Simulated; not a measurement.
# CdP2K4, r2SCAN: a self-consistent calculation at fixed positions

Program: an electronic-structure code (development build), plane waves with its own PAW datasets. The cell is a known structure type with other elements put in, at an estimated volume. It was generated, and needn't be a real material.

## Input

Lengths are in Å, energies in eV and positions fractional. Keys for the starting density, mixing and convergence are left out.

```yaml
crystal:
  lattice:
    - [5.802687, 0.0, 0.0]
    - [-2.901343, 5.025276, 0.0]
    - [0.0, -3.350181, 8.913363]
  atoms:
    - { symbol: Cd, position: [0.0, 0.0, 0.0] }
    - { symbol: P, position: [0.0845, 0.169, 0.2535] }
    - { symbol: P, position: [0.9155, 0.831, 0.7465] }
    - { symbol: K, position: [0.3894, 0.7788, 0.1682] }
    - { symbol: K, position: [0.6106, 0.2212, 0.8318] }
    - { symbol: K, position: [0.2086, 0.4172, 0.6258] }
    - { symbol: K, position: [0.7914, 0.5828, 0.3742] }
kpoints:
  mp_grid: { grid: [4, 4, 2], shift: [0.0, 0.5, 0.0] }
magnetization:
  spin_polarized: false
scf:
  occupations: { method: fermi_dirac }
  lower_state_search: "off"
hamiltonian:
  pseudopotentials: { kind: paw }
  xc: r2scan
basis:
  ecutwfc: 500
```

## Result

- Free energy: -15959.5008 eV per cell, -2279.9287 eV per atom (its zero depends on the PAW datasets)
- Energy extrapolated to zero smearing: -15959.5006 eV per cell
- Valence electrons: 66
- k-points at the start of the run: 12
- Spin: not polarised

Electrons near each atom are the smooth valence density's integral over a sphere (radii in Å: Cd 1.40, P 1.39, K 1.40). The spheres may overlap, only waves up to 11 Å⁻¹ are summed, and the values aren't ionic charges.

| Atom | Electrons |
|---|---|
| Cd 1 | 19.09 |
| P 2 | 4.48 |
| P 3 | 4.48 |
| K 4 | 7.83 |
| K 5 | 7.83 |
| K 6 | 7.82 |
| K 7 | 7.82 |

Long-wave Fourier components of the smooth valence density, as its integral over the cell times exp(-iG·r), in electrons:

| h k l | d, Å | Re | Im |
|---|---|---|---|
| 0 0 1 | 8.913 | 15.3 | 0.00 |
| 1 0 0 | 4.939 | 16.5 | 0.00 |
| 1 -1 0 | 4.939 | 16.5 | 0.00 |
| 0 1 -1 | 4.939 | 16.5 | 0.00 |
| 1 0 -1 | 4.704 | 10.9 | 0.00 |
| 0 1 0 | 4.704 | 10.9 | 0.00 |
| 1 -1 1 | 4.704 | 10.9 | 0.00 |
| 0 0 2 | 4.457 | 2.33 | 0.00 |
| 1 0 1 | 4.017 | 7.15 | 0.00 |
| 0 1 -2 | 4.017 | 7.15 | 0.00 |
| 1 -1 -1 | 4.017 | 7.15 | 0.00 |
| 0 1 1 | 3.662 | 32.9 | 0.00 |
| 1 0 -2 | 3.662 | 32.9 | 0.00 |
| 1 -1 2 | 3.662 | 32.9 | 0.00 |

This state isn't known to be the ground state.
